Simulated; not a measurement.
# CdGeLi2, a composed functional: a self-consistent calculation at fixed positions

Program: an electronic-structure code (development build), plane waves with its own PAW datasets. The cell is a known structure type with other elements put in, then strained and with its atoms displaced. It was generated, and needn't be a real material.

## Input

Lengths are in Å, energies in eV and positions fractional. Keys for the starting density, mixing and convergence are left out.

```yaml
crystal:
  lattice:
    - [-0.064254, 3.21013, 3.293021]
    - [3.135497, 0.007721, 3.221046]
    - [3.173799, 3.176456, -0.030581]
  atoms:
    - { symbol: Cd, position: [0.809331, 0.797915, 0.650891] }
    - { symbol: Ge, position: [0.489581, 0.48237, 0.513037] }
    - { symbol: Li, position: [0.026716, 0.964701, 0.968694] }
    - { symbol: Li, position: [0.278353, 0.191258, 0.340838] }
kpoints:
  mp_grid: { grid: [3, 3, 3], shift: [0, 0, 0] }
magnetization:
  spin_polarized: false
scf:
  occupations: { method: fermi_dirac, width: 0.0208 }
hamiltonian:
  pseudopotentials: { kind: paw }
  xc: { exchange: pbe, correlation: pbe, exx: { coeff: 0.304 } }
basis:
  ecutwfc: 420
```

## Result

The hybrid ran on the mesh above. Its free energy and density were then corrected to a 5×5×5 mesh, by adding the change that a PBE run showed between the two meshes.

- Free energy: -12964.2529 eV per cell, -3241.0632 eV per atom (its zero depends on the PAW datasets)
- Valence electrons: 40
- k-points at the start of the run: 14
- Spin: not polarised

Electrons near each atom are the smooth valence density's integral over a sphere (radii in Å: Cd 1.40, Ge 1.40, Li 1.40). The spheres may overlap, only waves up to 11 Å⁻¹ are summed, and the values aren't ionic charges.

| Atom | Electrons |
|---|---|
| Cd 1 | 18.92 |
| Ge 2 | 13.00 |
| Li 3 | 2.71 |
| Li 4 | 2.85 |

Long-wave Fourier components of the smooth valence density, as its integral over the cell times exp(-iG·r), in electrons:

| h k l | d, Å | Re | Im |
|---|---|---|---|
| 1 0 0 | 3.778 | -3.75 | 11.2 |
| 0 0 1 | 3.725 | -18.8 | 11.9 |
| 1 1 1 | 3.679 | -8.80 | -13.7 |
| 0 1 0 | 3.668 | -3.55 | 11.8 |
| 1 1 0 | 3.271 | -1.06 | 10.4 |
| 1 0 1 | 3.189 | -3.01 | -2.23 |
| 0 1 1 | 3.186 | -3.38 | -2.96 |
| 1 0 -1 | 2.319 | 16.9 | -7.94 |
| 2 1 1 | 2.298 | 20.6 | -3.88 |
| 0 1 -1 | 2.269 | 16.7 | -5.70 |
| 1 -1 0 | 2.263 | 21.3 | -2.54 |
| 1 2 1 | 2.247 | 20.5 | -1.34 |
| 1 1 2 | 2.245 | 19.0 | 5.21 |
| 2 1 0 | 1.989 | -13.5 | -4.96 |

This state isn't known to be the ground state.
